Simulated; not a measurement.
# Ni3F, a composed functional: a self-consistent calculation at fixed positions

Program: an electronic-structure code (development build), plane waves with its own PAW datasets. The cell is a known structure type with other elements put in, at an estimated volume. It was generated, and needn't be a real material.

## Input

Lengths are in Å, energies in eV and positions fractional. Keys for the starting density, mixing and convergence are left out.

```yaml
crystal:
  lattice:
    - [3.6336793, 0.0, 0.0]
    - [0.0, 3.6336793, 0.0]
    - [0.0, 0.0, 3.6336793]
  atoms:
    - { symbol: Ni, position: [0.5, 0.0, 0.0] }
    - { symbol: Ni, position: [0.0, 0.5, 0.0] }
    - { symbol: Ni, position: [0.0, 0.0, 0.5] }
    - { symbol: F, position: [0.0, 0.0, 0.0] }
kpoints:
  mp_grid: { grid: [5, 5, 5], shift: [0.5, 0.5, 0.5] }
magnetization:
  spin_polarized: false
scf:
  occupations: { method: fermi_dirac, width: 0.0326 }
  lower_state_search: "off"
hamiltonian:
  pseudopotentials: { kind: paw }
  xc: { exchange: { pbe: 0.14, rpw86: 0.86 }, correlation: pbe }
basis:
  ecutwfc: 420
```

## Result

- Free energy: -18396.4491 eV per cell, -4599.1123 eV per atom (its zero depends on the PAW datasets)
- Energy extrapolated to zero smearing: -18396.4324 eV per cell
- Valence electrons: 61
- k-points at the start of the run: 10
- Spin: not polarised

Electrons near each atom are the smooth valence density's integral over a sphere (radii in Å: Ni 1.38, F 0.96). The spheres may overlap, only waves up to 11 Å⁻¹ are summed, and the values aren't ionic charges.

| Atom | Electrons |
|---|---|
| Ni 1 | 18.32 |
| Ni 2 | 18.32 |
| Ni 3 | 18.32 |
| F 4 | 7.04 |

Long-wave Fourier components of the smooth valence density, as its integral over the cell times exp(-iG·r), in electrons:

| h k l | d, Å | Re | Im |
|---|---|---|---|
| 0 0 1 | 3.634 | 20.2 | 0.00 |
| 0 1 0 | 3.634 | 20.2 | 0.00 |
| 1 0 0 | 3.634 | 20.2 | 0.00 |
| 0 1 1 | 2.569 | -7.85 | 0.00 |
| 0 1 -1 | 2.569 | -7.85 | 0.00 |
| 1 0 1 | 2.569 | -7.85 | 0.00 |
| 1 0 -1 | 2.569 | -7.85 | 0.00 |
| 1 1 0 | 2.569 | -7.85 | 0.00 |
| 1 -1 0 | 2.569 | -7.85 | 0.00 |
| 1 1 1 | 2.098 | -28.8 | 0.00 |
| 1 1 -1 | 2.098 | -28.8 | 0.00 |
| 1 -1 1 | 2.098 | -28.8 | 0.00 |
| 1 -1 -1 | 2.098 | -28.8 | 0.00 |
| 0 0 2 | 1.817 | 32.7 | 0.00 |

This state isn't known to be the ground state.
